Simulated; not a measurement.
# KRh2P2, r2SCAN: a self-consistent calculation at fixed positions

Program: an electronic-structure code (development build), plane waves with its own PAW datasets. The cell is strained, with displaced atoms. It was generated, and needn't be a real material.

## Input

Lengths are in Å, energies in eV and positions fractional. Keys for the starting density, mixing and convergence are left out.

```yaml
crystal:
  lattice:
    - [-0.092103, 3.929881, 0.111396]
    - [3.892009, -0.092103, -0.017543]
    - [1.92928, 1.732665, -6.397663]
  atoms:
    - { symbol: K, position: [0.000368, 0.998217, 0.019831] }
    - { symbol: Rh, position: [0.793994, 0.202075, 0.497105] }
    - { symbol: Rh, position: [0.24981, 0.709276, 0.481825] }
    - { symbol: P, position: [0.373437, 0.41624, 0.261338] }
    - { symbol: P, position: [0.655888, 0.665297, 0.696864] }
kpoints:
  mp_grid: { grid: [5, 5, 3], shift: [0.5, 0.5, 0.0] }
magnetization:
  spin_polarized: false
scf:
  occupations: { method: gaussian, width: 0.2402 }
  lower_state_search: "off"
hamiltonian:
  pseudopotentials: { kind: paw }
  xc: r2scan
basis:
  ecutwfc: 500
```

## Result

- Free energy: -15894.1065 eV per cell, -3178.8213 eV per atom (its zero depends on the PAW datasets)
- Energy extrapolated to zero smearing: -15894.0827 eV per cell
- Valence electrons: 53
- k-points at the start of the run: 38
- Spin: not polarised

Electrons near each atom are the smooth valence density's integral over a sphere (radii in Å: K 1.40, Rh 1.40, P 1.39). The spheres may overlap, only waves up to 11 Å⁻¹ are summed, and the values aren't ionic charges.

| Atom | Electrons |
|---|---|
| K 1 | 7.88 |
| Rh 2 | 16.58 |
| Rh 3 | 16.62 |
| P 4 | 4.85 |
| P 5 | 4.94 |

Long-wave Fourier components of the smooth valence density, as its integral over the cell times exp(-iG·r), in electrons:

| h k l | d, Å | Re | Im |
|---|---|---|---|
| 0 0 1 | 6.437 | -24.4 | -3.18 |
| 1 0 0 | 3.812 | 6.17 | -0.18 |
| 0 1 1 | 3.730 | 3.73 | -0.12 |
| 0 1 0 | 3.715 | 2.99 | 1.10 |
| 1 0 1 | 3.693 | -1.96 | -0.53 |
| 0 0 2 | 3.218 | 23.8 | 0.67 |
| 1 0 -1 | 2.981 | 6.04 | 0.32 |
| 0 1 2 | 2.892 | 6.22 | -1.73 |
| 0 1 -1 | 2.871 | 5.68 | -0.64 |
| 1 -1 0 | 2.828 | -10.6 | 8.65 |
| 1 0 2 | 2.816 | 11.9 | -0.76 |
| 1 1 1 | 2.699 | -11.6 | -5.13 |
| 1 -1 -1 | 2.634 | 20.3 | -8.37 |
| 1 -1 1 | 2.546 | 20.9 | -6.85 |

This state isn't known to be the ground state.
